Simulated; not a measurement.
# Al2HgSe3, PBE: a self-consistent calculation at fixed positions

Program: an electronic-structure code (development build), plane waves with its own PAW datasets. The cell is a crystal's, with a point defect. It was generated, and needn't be a real material.

## Input

Lengths are in Å, energies in eV and positions fractional. Keys for the starting density, mixing and convergence are left out.

```yaml
crystal:
  lattice:
    - [0.009841, 5.682689, -0.021348]
    - [5.671136, 0.009841, -0.018208]
    - [2.857618, 2.866348, -5.374528]
  atoms:
    - { symbol: Al, position: [0.755312, 0.285067, 0.501723] }
    - { symbol: Hg, position: [0.984243, 0.999377, 0.99317] }
    - { symbol: Se, position: [0.409236, 0.401646, 0.70245] }
    - { symbol: Se, position: [0.908342, 0.890876, 0.664804] }
    - { symbol: Se, position: [0.138917, 0.5442, 0.282826] }
    - { symbol: Al, position: [0.536206, 0.479014, 0.990357] }
kpoints:
  mp_grid: { grid: [4, 4, 4], shift: [0.5, 0.0, 0.5] }
magnetization:
  spin_polarized: false
scf:
  occupations: { method: cold, width: 0.1038 }
  lower_state_search: "off"
hamiltonian:
  pseudopotentials: { kind: paw }
  xc: pbe
basis:
  ecutwfc: 420
```

## Result

- Free energy: -31296.4225 eV per cell, -5216.0704 eV per atom (its zero depends on the PAW datasets)
- Energy extrapolated to zero smearing: -31296.4225 eV per cell
- Valence electrons: 74
- k-points at the start of the run: 32
- Spin: not polarised

Electrons near each atom are the smooth valence density's integral over a sphere (radii in Å: Al 1.40, Hg 1.40, Se 1.40). The spheres may overlap, only waves up to 11 Å⁻¹ are summed, and the values aren't ionic charges.

| Atom | Electrons |
|---|---|
| Al 1 | 2.66 |
| Hg 2 | 18.50 |
| Se 3 | 15.20 |
| Se 4 | 15.04 |
| Se 5 | 15.20 |
| Al 6 | 1.90 |

Long-wave Fourier components of the smooth valence density, as its integral over the cell times exp(-iG·r), in electrons:

| h k l | d, Å | Re | Im |
|---|---|---|---|
| 0 0 1 | 5.355 | 2.84 | 12.5 |
| 1 0 1 | 5.035 | 0.90 | -8.19 |
| 0 1 1 | 5.025 | 19.9 | 10.4 |
| 1 0 0 | 5.004 | 23.9 | -6.85 |
| 0 1 0 | 4.998 | 1.01 | 2.85 |
| 1 1 1 | 4.021 | 2.33 | 3.45 |
| 1 -1 0 | 4.007 | 29.7 | 6.04 |
| 1 1 2 | 3.231 | 24.6 | -28.7 |
| 1 -1 1 | 3.209 | 14.8 | 31.1 |
| 1 -1 -1 | 3.207 | -0.89 | -29.8 |
| 1 1 0 | 3.200 | 17.2 | 32.8 |
| 1 0 2 | 3.033 | 14.1 | 12.5 |
| 0 1 2 | 3.030 | 26.2 | -6.85 |
| 1 0 -1 | 3.013 | 16.4 | 8.78 |

This state isn't known to be the ground state.
